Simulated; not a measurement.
# GaO2, r2SCAN: a self-consistent calculation at fixed positions

Program: an electronic-structure code (development build), plane waves with its own PAW datasets. The cell is a known structure type with other elements put in, at an estimated volume. It was generated, and needn't be a real material.

## Input

Lengths are in Å, energies in eV and positions fractional. Keys for the starting density, mixing and convergence are left out.

```yaml
crystal:
  lattice:
    - [0.0, 2.434368, 2.434368]
    - [2.434368, 0.0, 2.434368]
    - [2.434368, 2.434368, 0.0]
  atoms:
    - { symbol: Ga, position: [0.0, 0.0, 0.0] }
    - { symbol: O, position: [0.25, 0.25, 0.25] }
    - { symbol: O, position: [0.75, 0.75, 0.75] }
kpoints:
  mp_grid: { grid: [6, 6, 6], shift: [0.0, 0.0, 0.0] }
magnetization:
  spin_polarized: false
scf:
  occupations: { method: fermi_dirac, width: 0.0662 }
  lower_state_search: "off"
hamiltonian:
  pseudopotentials: { kind: paw }
  xc: r2scan
basis:
  ecutwfc: 500
```

## Result

- Free energy: -4925.2434 eV per cell, -1641.7478 eV per atom (its zero depends on the PAW datasets)
- Energy extrapolated to zero smearing: -4925.2215 eV per cell
- Valence electrons: 25
- k-points at the start of the run: 16
- Spin: not polarised

Electrons near each atom are the smooth valence density's integral over a sphere (radii in Å: Ga 1.40, O 0.95). The spheres may overlap, only waves up to 11 Å⁻¹ are summed, and the values aren't ionic charges.

| Atom | Electrons |
|---|---|
| Ga 1 | 12.33 |
| O 2 | 5.64 |
| O 3 | 5.64 |

Long-wave Fourier components of the smooth valence density, as its integral over the cell times exp(-iG·r), in electrons:

| h k l | d, Å | Re | Im |
|---|---|---|---|
| 0 0 1 | 2.811 | 8.67 | 0.00 |
| 0 1 0 | 2.811 | 8.67 | 0.00 |
| 1 0 0 | 2.811 | 8.67 | 0.00 |
| 1 1 1 | 2.811 | 8.67 | 0.00 |
| 0 1 1 | 2.434 | 0.41 | 0.00 |
| 1 0 1 | 2.434 | 0.41 | 0.00 |
| 1 1 0 | 2.434 | 0.41 | 0.00 |
| 1 2 1 | 1.721 | 11.0 | 0.00 |
| 2 1 1 | 1.721 | 11.0 | 0.00 |
| 0 1 -1 | 1.721 | 11.0 | 0.00 |
| 1 0 -1 | 1.721 | 11.0 | 0.00 |
| 1 1 2 | 1.721 | 11.0 | 0.00 |
| 1 -1 0 | 1.721 | 11.0 | 0.00 |
| 0 1 2 | 1.468 | 5.34 | 0.00 |

This state isn't known to be the ground state.
